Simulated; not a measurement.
# CsP3Zn4, r2SCAN: a self-consistent calculation at fixed positions

Program: an electronic-structure code (development build), plane waves with its own PAW datasets. The cell matches entry 4326067 of the Crystallography Open Database, at 0.989 times its volume per atom.

## Input

Lengths are in Å, energies in eV and positions fractional. Keys for the starting density, mixing and convergence are left out.

```yaml
crystal:
  lattice:
    - [4.070442, 0.0, 0.0]
    - [0.0, 4.070442, 0.0]
    - [0.0, 0.0, 10.295022]
  atoms:
    - { symbol: Cs, position: [0.0, 0.0, 0.5] }
    - { symbol: P, position: [0.5, 0.5, 0.27771] }
    - { symbol: P, position: [0.5, 0.5, 0.72229] }
    - { symbol: P, position: [0.0, 0.0, 0.0] }
    - { symbol: Zn, position: [0.0, 0.5, 0.15339] }
    - { symbol: Zn, position: [0.5, 0.0, 0.15339] }
    - { symbol: Zn, position: [0.0, 0.5, 0.84661] }
    - { symbol: Zn, position: [0.5, 0.0, 0.84661] }
kpoints:
  mp_grid: { grid: [5, 5, 2], shift: [0.0, 0.0, 0.5] }
magnetization:
  spin_polarized: false
scf:
  occupations: { method: cold, width: 0.0307 }
  lower_state_search: "off"
hamiltonian:
  pseudopotentials: { kind: paw }
  xc: r2scan
basis:
  ecutwfc: 500
```

## Result

- Free energy: -21269.3931 eV per cell, -2658.6741 eV per atom (its zero depends on the PAW datasets)
- Energy extrapolated to zero smearing: -21269.3931 eV per cell
- Valence electrons: 72
- k-points at the start of the run: 6
- Spin: not polarised

Electrons near each atom are the smooth valence density's integral over a sphere (radii in Å: Cs 1.40, P 1.39, Zn 1.40). The spheres may overlap, only waves up to 11 Å⁻¹ are summed, and the values aren't ionic charges.

| Atom | Electrons |
|---|---|
| Cs 1 | 6.71 |
| P 2 | 4.58 |
| P 3 | 4.58 |
| P 4 | 4.72 |
| Zn 5 | 11.33 |
| Zn 6 | 11.33 |
| Zn 7 | 11.33 |
| Zn 8 | 11.33 |

Long-wave Fourier components of the smooth valence density, as its integral over the cell times exp(-iG·r), in electrons:

| h k l | d, Å | Re | Im |
|---|---|---|---|
| 0 0 1 | 10.295 | 21.3 | 0.00 |
| 0 0 2 | 5.147 | -11.9 | 0.00 |
| 0 1 0 | 4.070 | 1.62 | 0.00 |
| 1 0 0 | 4.070 | 1.62 | 0.00 |
| 0 1 1 | 3.785 | -0.67 | 0.00 |
| 0 1 -1 | 3.785 | -0.67 | 0.00 |
| 1 0 1 | 3.785 | -0.67 | 0.00 |
| 1 0 -1 | 3.785 | -0.67 | 0.00 |
| 0 0 3 | 3.432 | -34.0 | 0.00 |
| 0 1 2 | 3.193 | 9.32 | 0.00 |
| 0 1 -2 | 3.193 | 9.32 | 0.00 |
| 1 0 2 | 3.193 | 9.32 | 0.00 |
| 1 0 -2 | 3.193 | 9.32 | 0.00 |
| 1 1 0 | 2.878 | -25.2 | 0.00 |

This state isn't known to be the ground state.
